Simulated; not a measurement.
# Gd2H4, a composed functional: a self-consistent calculation at fixed positions

Program: an electronic-structure code (development build), plane waves with its own PAW datasets. The cell is strained, with displaced atoms. It was generated, and needn't be a real material.

## Input

Lengths are in Å, energies in eV and positions fractional. Keys for the starting density, mixing and convergence are left out.

```yaml
crystal:
  lattice:
    - [-2.732841, 0.022247, 2.684191]
    - [2.726374, -0.01136, 2.677725]
    - [-0.033607, 5.413252, 0.010887]
  atoms:
    - { symbol: Gd, position: [0.997571, 0.98811, 0.974669], spin: 7.0 }
    - { symbol: Gd, position: [0.48765, 0.493143, 0.488639], spin: 7.0 }
    - { symbol: H, position: [0.027015, 0.495961, 0.256104] }
    - { symbol: H, position: [0.445518, 0.965234, 0.74315] }
    - { symbol: H, position: [0.050169, 0.562316, 0.74955] }
    - { symbol: H, position: [0.458839, 0.042557, 0.197823] }
kpoints:
  mp_grid: { grid: [5, 5, 4], shift: [0, 0, 0] }
magnetization:
  spin_polarized: true
scf:
  occupations: { method: fermi_dirac, width: 0.0402 }
hamiltonian:
  pseudopotentials: { kind: paw }
  xc:
    exchange: pbe
    correlation: pbe
    exx: [{ coeff: 0.277, omega: 0.686 }, { coeff: 0.116 }]
basis:
  ecutwfc: 420
```

## Result

- Free energy: -18735.9580 eV per cell, -3122.6597 eV per atom (its zero depends on the PAW datasets)
- Energy extrapolated to zero smearing: -18735.9571 eV per cell
- Valence electrons: 40
- k-points at the start of the run: 51
- Spin: collinear
- Total spin moment of the cell: about 14.8 μB

Electrons near each atom are the smooth valence density's integral over a sphere (radii in Å: Gd 1.40, H 0.66). The spheres may overlap, only waves up to 11 Å⁻¹ are summed, and the values aren't ionic charges. The spin moments are the program's own, from other spheres that don't overlap.

| Atom | Electrons | Spin moment, μB |
|---|---|---|
| Gd 1 | 15.68 | 6.80 |
| Gd 2 | 15.62 | 6.90 |
| H 3 | 0.67 | -0.01 |
| H 4 | 0.69 | -0.01 |
| H 5 | 0.70 | -0.01 |
| H 6 | 0.67 | -0.01 |

Long-wave Fourier components of the smooth valence density, as the integral over the cell of the density times exp(-iG·r), in electrons:

| h k l | d, Å | Re | Im |
|---|---|---|---|
| 0 0 1 | 5.413 | 0.09 | 1.33 |
| 1 0 0 | 3.830 | 0.08 | -1.74 |
| 0 1 0 | 3.821 | 0.01 | 0.67 |
| 1 0 1 | 3.143 | 21.1 | 3.36 |
| 0 1 -1 | 3.130 | 22.3 | -1.38 |
| 0 1 1 | 3.113 | 20.5 | 3.70 |
| 1 0 -1 | 3.110 | 20.7 | -1.46 |
| 1 -1 0 | 2.729 | 16.4 | -0.61 |
| 0 0 2 | 2.707 | 15.7 | 3.88 |
| 1 1 0 | 2.681 | 16.2 | 2.18 |
| 1 -1 1 | 2.449 | -0.17 | -0.26 |
| 1 -1 -1 | 2.425 | -0.26 | -1.46 |
| 1 1 1 | 2.406 | -0.24 | 0.68 |
| 1 1 -1 | 2.399 | -0.17 | -1.15 |

This state isn't known to be the ground state.
